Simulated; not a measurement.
# PZnLi, PBE: a self-consistent calculation at fixed positions

Program: an electronic-structure code (development build), plane waves with its own PAW datasets. The cell is a crystal's, with a point defect. It was generated, and needn't be a real material.

## Input

Lengths are in Å, energies in eV and positions fractional. Keys for the starting density, mixing and convergence are left out.

```yaml
crystal:
  lattice:
    - [-0.18274, 2.801774, 2.780577]
    - [2.788331, -0.155148, 2.752985]
    - [2.803061, 2.788912, -0.169878]
  atoms:
    - { symbol: P, position: [0.71891, 0.775344, 0.744591] }
    - { symbol: Zn, position: [0.219451, 0.263078, 0.256333] }
    - { symbol: Li, position: [0.023678, 0.992996, 0.010211] }
kpoints:
  mp_grid: { grid: [5, 5, 5], shift: [0.0, 0.5, 0.5] }
magnetization:
  spin_polarized: false
scf:
  occupations: { method: cold, width: 0.0403 }
  lower_state_search: "off"
hamiltonian:
  pseudopotentials: { kind: paw }
  xc: pbe
basis:
  ecutwfc: 420
```

## Result

- Free energy: -4279.5092 eV per cell, -1426.5031 eV per atom (its zero depends on the PAW datasets)
- Energy extrapolated to zero smearing: -4279.5093 eV per cell
- Valence electrons: 20
- k-points at the start of the run: 63
- Spin: not polarised

Electrons near each atom are the smooth valence density's integral over a sphere (radii in Å: P 1.39, Zn 1.40, Li 1.40). The spheres may overlap, only waves up to 11 Å⁻¹ are summed, and the values aren't ionic charges.

| Atom | Electrons |
|---|---|
| P 1 | 4.29 |
| Zn 2 | 11.04 |
| Li 3 | 3.36 |

Long-wave Fourier components of the smooth valence density, as its integral over the cell times exp(-iG·r), in electrons:

| h k l | d, Å | Re | Im |
|---|---|---|---|
| 1 0 0 | 3.396 | 3.25 | -6.84 |
| 0 0 1 | 3.378 | 1.57 | -6.79 |
| 0 1 0 | 3.353 | 1.62 | -6.56 |
| 1 1 1 | 3.119 | 1.39 | 6.31 |
| 0 1 1 | 2.878 | -7.85 | 1.16 |
| 1 0 1 | 2.866 | -7.81 | -2.01 |
| 1 1 0 | 2.844 | -7.81 | -1.15 |
| 1 0 -1 | 2.099 | 8.35 | 1.46 |
| 1 -1 0 | 2.096 | 8.26 | 1.64 |
| 0 1 -1 | 2.074 | 8.46 | -0.19 |
| 1 1 2 | 1.972 | 7.98 | -0.12 |
| 2 1 1 | 1.968 | 7.70 | 1.25 |
| 1 2 1 | 1.955 | 7.96 | -0.27 |
| 1 -1 -1 | 1.790 | -0.44 | 5.36 |

This state isn't known to be the ground state.
